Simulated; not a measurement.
# N2CH6, r2SCAN: a self-consistent calculation at fixed positions

Program: an electronic-structure code (development build), plane waves with its own PAW datasets. The system is an isolated atom, molecule or cluster in a periodic box.

## Input

Lengths are in Å, energies in eV and positions fractional. Keys for the starting density, mixing and convergence are left out.

```yaml
crystal:
  lattice:
    - [14.470985, 0.0, 0.0]
    - [0.0, 14.715096, 0.0]
    - [0.0, 0.0, 15.492634]
  atoms:
    - { symbol: "N", position: [0.586244779, 0.476660591, 0.454673332] }
    - { symbol: C, position: [0.506176058, 0.525270757, 0.491618555] }
    - { symbol: "N", position: [0.483271166, 0.498083396, 0.581921917] }
    - { symbol: H, position: [0.583787064, 0.491708907, 0.386470467] }
    - { symbol: H, position: [0.567891977, 0.406891369, 0.456829861] }
    - { symbol: H, position: [0.442206634, 0.510370855, 0.455388601] }
    - { symbol: H, position: [0.517274526, 0.593108631, 0.485666306] }
    - { symbol: H, position: [0.52491985, 0.53790815, 0.613529533] }
    - { symbol: H, position: [0.413755221, 0.503895379, 0.587356221] }
kpoints:
  mp_grid: { grid: [1, 1, 1], shift: [0.0, 0.0, 0.0] }
magnetization:
  spin_polarized: false
scf:
  occupations: { method: fermi_dirac }
  lower_state_search: "off"
hamiltonian:
  pseudopotentials: { kind: paw }
  xc: r2scan
basis:
  ecutwfc: 500
```

## Result

- Free energy: -1117.6363 eV per cell, -124.1818 eV per atom (its zero depends on the PAW datasets)
- Energy extrapolated to zero smearing: -1117.6363 eV per cell
- Valence electrons: 20
- k-points at the start of the run: 1
- Spin: not polarised

Electrons near each atom are the smooth valence density's integral over a sphere (radii in Å: N 1.02, C 1.06, H 0.66). The spheres may overlap, only waves up to 11 Å⁻¹ are summed, and the values aren't ionic charges.

| Atom | Electrons |
|---|---|
| N 1 | 5.35 |
| C 2 | 4.81 |
| N 3 | 5.50 |
| H 4 | 0.87 |
| H 5 | 0.90 |
| H 6 | 0.89 |
| H 7 | 1.00 |
| H 8 | 1.05 |
| H 9 | 0.97 |

Long-wave Fourier components of the smooth valence density, as its integral over the cell times exp(-iG·r), in electrons:

| h k l | d, Å | Re | Im |
|---|---|---|---|
| 0 0 1 | 15.493 | -18.2 | 0.79 |
| 0 1 0 | 14.715 | -19.2 | 0.03 |
| 1 0 0 | 14.471 | -18.4 | 2.58 |
| 0 1 1 | 10.669 | 17.1 | -0.87 |
| 0 1 -1 | 10.669 | 17.7 | 0.77 |
| 1 0 1 | 10.575 | 18.1 | -3.46 |
| 1 0 -1 | 10.575 | 15.3 | -1.42 |
| 1 1 0 | 10.318 | 18.2 | -2.61 |
| 1 -1 0 | 10.318 | 17.1 | -2.26 |
| 1 1 1 | 8.588 | -17.6 | 3.35 |
| 1 1 -1 | 8.588 | -15.4 | 1.62 |
| 1 -1 1 | 8.588 | -17.1 | 3.33 |
| 1 -1 -1 | 8.588 | -13.8 | 0.89 |
| 0 0 2 | 7.746 | 13.3 | -0.87 |

This state isn't known to be the ground state.
